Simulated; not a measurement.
# Li2Co2F8, a composed functional: a self-consistent calculation at fixed positions

Program: an electronic-structure code (development build), plane waves with its own PAW datasets. The cell is strained, with displaced atoms. It was generated, and needn't be a real material.

## Input

Lengths are in Å, energies in eV and positions fractional. Keys for the starting density, mixing and convergence are left out.

```yaml
crystal:
  lattice:
    - [5.407154, 0.008415, 0.003661]
    - [0.007203, 4.642034, 0.003272]
    - [-2.248153, 5.1e-05, 5.033966]
  atoms:
    - { symbol: Li, position: [0.503424, 0.503628, 0.003199] }
    - { symbol: Li, position: [0.507238, 0.001496, 0.511691] }
    - { symbol: Co, position: [0.007418, 0.999778, 0.003025] }
    - { symbol: Co, position: [0.999976, 0.505229, 0.496279] }
    - { symbol: F, position: [0.838164, 0.80111, 0.662863] }
    - { symbol: F, position: [0.137792, 0.291054, 0.81664] }
    - { symbol: F, position: [0.148966, 0.205611, 0.33937] }
    - { symbol: F, position: [0.860121, 0.696108, 0.162745] }
    - { symbol: F, position: [0.329215, 0.680223, 0.625622] }
    - { symbol: F, position: [0.685234, 0.185046, 0.88854] }
    - { symbol: F, position: [0.68263, 0.322415, 0.373572] }
    - { symbol: F, position: [0.317494, 0.817364, 0.11066] }
kpoints:
  mp_grid: { grid: [4, 4, 4], shift: [0.0, 0.0, 0.0] }
magnetization:
  spin_polarized: false
scf:
  occupations: { method: tetrahedron }
  lower_state_search: "off"
hamiltonian:
  pseudopotentials: { kind: paw }
  xc: { exchange: r2scan, correlation: pbe }
basis:
  ecutwfc: 500
```

## Result

- Free energy: -17156.6810 eV per cell, -1429.7234 eV per atom (its zero depends on the PAW datasets)
- Valence electrons: 96
- k-points at the start of the run: 36
- Spin: not polarised

Electrons near each atom are the smooth valence density's integral over a sphere (radii in Å: Li 1.40, Co 1.39, F 0.96). The spheres may overlap, only waves up to 11 Å⁻¹ are summed, and the values aren't ionic charges.

| Atom | Electrons |
|---|---|
| Li 1 | 3.36 |
| Li 2 | 3.39 |
| Co 3 | 17.51 |
| Co 4 | 17.52 |
| F 5 | 6.73 |
| F 6 | 6.74 |
| F 7 | 6.73 |
| F 8 | 6.74 |
| F 9 | 6.77 |
| F 10 | 6.78 |
| F 11 | 6.78 |
| F 12 | 6.80 |

Long-wave Fourier components of the smooth valence density, as its integral over the cell times exp(-iG·r), in electrons:

| h k l | d, Å | Re | Im |
|---|---|---|---|
| 0 0 1 | 5.035 | 0.02 | -0.03 |
| 1 0 0 | 4.939 | 29.1 | 0.10 |
| 0 1 0 | 4.642 | -0.34 | 0.29 |
| 1 0 -1 | 4.579 | -0.21 | 0.67 |
| 0 1 1 | 3.415 | 25.6 | 1.04 |
| 0 1 -1 | 3.411 | 26.1 | -0.52 |
| 1 1 0 | 3.388 | 1.77 | -1.44 |
| 1 -1 0 | 3.377 | -1.66 | -0.27 |
| 1 1 -1 | 3.263 | 34.9 | -0.42 |
| 1 -1 -1 | 3.257 | 34.6 | -2.16 |
| 1 0 1 | 2.972 | 0.28 | -1.14 |
| 1 0 -2 | 2.739 | 17.5 | -0.68 |
| 2 0 -1 | 2.692 | 0.25 | 0.20 |
| 0 0 2 | 2.518 | 17.5 | -0.88 |

This state isn't known to be the ground state.
